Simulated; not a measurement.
# Re4Sb2, r2SCAN +U: a self-consistent calculation at fixed positions

Program: an electronic-structure code (development build), plane waves with its own PAW datasets. The cell is a known structure type with other elements put in, at an estimated volume. It was generated, and needn't be a real material.

## Input

Lengths are in Å, energies in eV and positions fractional. Keys for the starting density, mixing and convergence are left out.

```yaml
crystal:
  lattice:
    - [0.0, 3.93222459, 0.0]
    - [3.93222459, 0.0, 0.0]
    - [1.96611179, 1.96611179, -7.65914191]
  atoms:
    - { symbol: Re, position: [0.5, 0.0, 0.0] }
    - { symbol: Re, position: [0.0, 0.5, 0.0] }
    - { symbol: Re, position: [0.1791, 0.1791, 0.6418] }
    - { symbol: Re, position: [0.8209, 0.8209, 0.3582] }
    - { symbol: Sb, position: [0.36209, 0.36209, 0.27582] }
    - { symbol: Sb, position: [0.63791, 0.63791, 0.72418] }
kpoints:
  mp_grid: { grid: [5, 5, 3], shift: [0.0, 0.0, 0.0] }
magnetization:
  spin_polarized: false
scf:
  occupations: { method: tetrahedron }
  lower_state_search: "off"
hamiltonian:
  pseudopotentials: { kind: paw }
  xc: r2scan
  hubbard: { projectors: atomic, sites: [{ species: Re, l: d, u_eff: 1.68 }] }
basis:
  ecutwfc: 500
```

## Result

- Free energy: -56506.5373 eV per cell, -9417.7562 eV per atom (its zero depends on the PAW datasets)
- Valence electrons: 90
- k-points at the start of the run: 24
- Spin: not polarised

Electrons near each atom are the smooth valence density's integral over a sphere (radii in Å: Re 1.40, Sb 1.40). The spheres may overlap, only waves up to 11 Å⁻¹ are summed, and the values aren't ionic charges.

| Atom | Electrons |
|---|---|
| Re 1 | 13.52 |
| Re 2 | 13.52 |
| Re 3 | 13.40 |
| Re 4 | 13.40 |
| Sb 5 | 13.26 |
| Sb 6 | 13.26 |

Eigenvalues of the Hubbard occupation matrices (for one spin):

- Re 1 5d: 0.61 0.67 0.73 0.78 0.81
- Re 2 5d: 0.61 0.67 0.73 0.78 0.81
- Re 3 5d: 0.66 0.66 0.74 0.78 0.82
- Re 4 5d: 0.66 0.66 0.74 0.78 0.82

Long-wave Fourier components of the smooth valence density, as its integral over the cell times exp(-iG·r), in electrons:

| h k l | d, Å | Re | Im |
|---|---|---|---|
| 0 0 1 | 7.659 | 5.65 | 0.00 |
| 0 0 2 | 3.830 | -3.77 | 0.00 |
| 0 1 0 | 3.809 | -4.75 | 0.00 |
| 0 1 1 | 3.809 | -4.75 | 0.00 |
| 1 0 0 | 3.809 | -4.75 | 0.00 |
| 1 0 1 | 3.809 | -4.75 | 0.00 |
| 0 1 2 | 3.115 | -1.07 | 0.00 |
| 0 1 -1 | 3.115 | -1.07 | 0.00 |
| 1 0 2 | 3.115 | -1.07 | 0.00 |
| 1 0 -1 | 3.115 | -1.07 | 0.00 |
| 1 1 1 | 2.780 | 16.6 | 0.00 |
| 1 -1 0 | 2.780 | 16.6 | 0.00 |
| 1 1 0 | 2.614 | -25.1 | 0.00 |
| 1 1 2 | 2.614 | -25.1 | 0.00 |

This state isn't known to be the ground state.
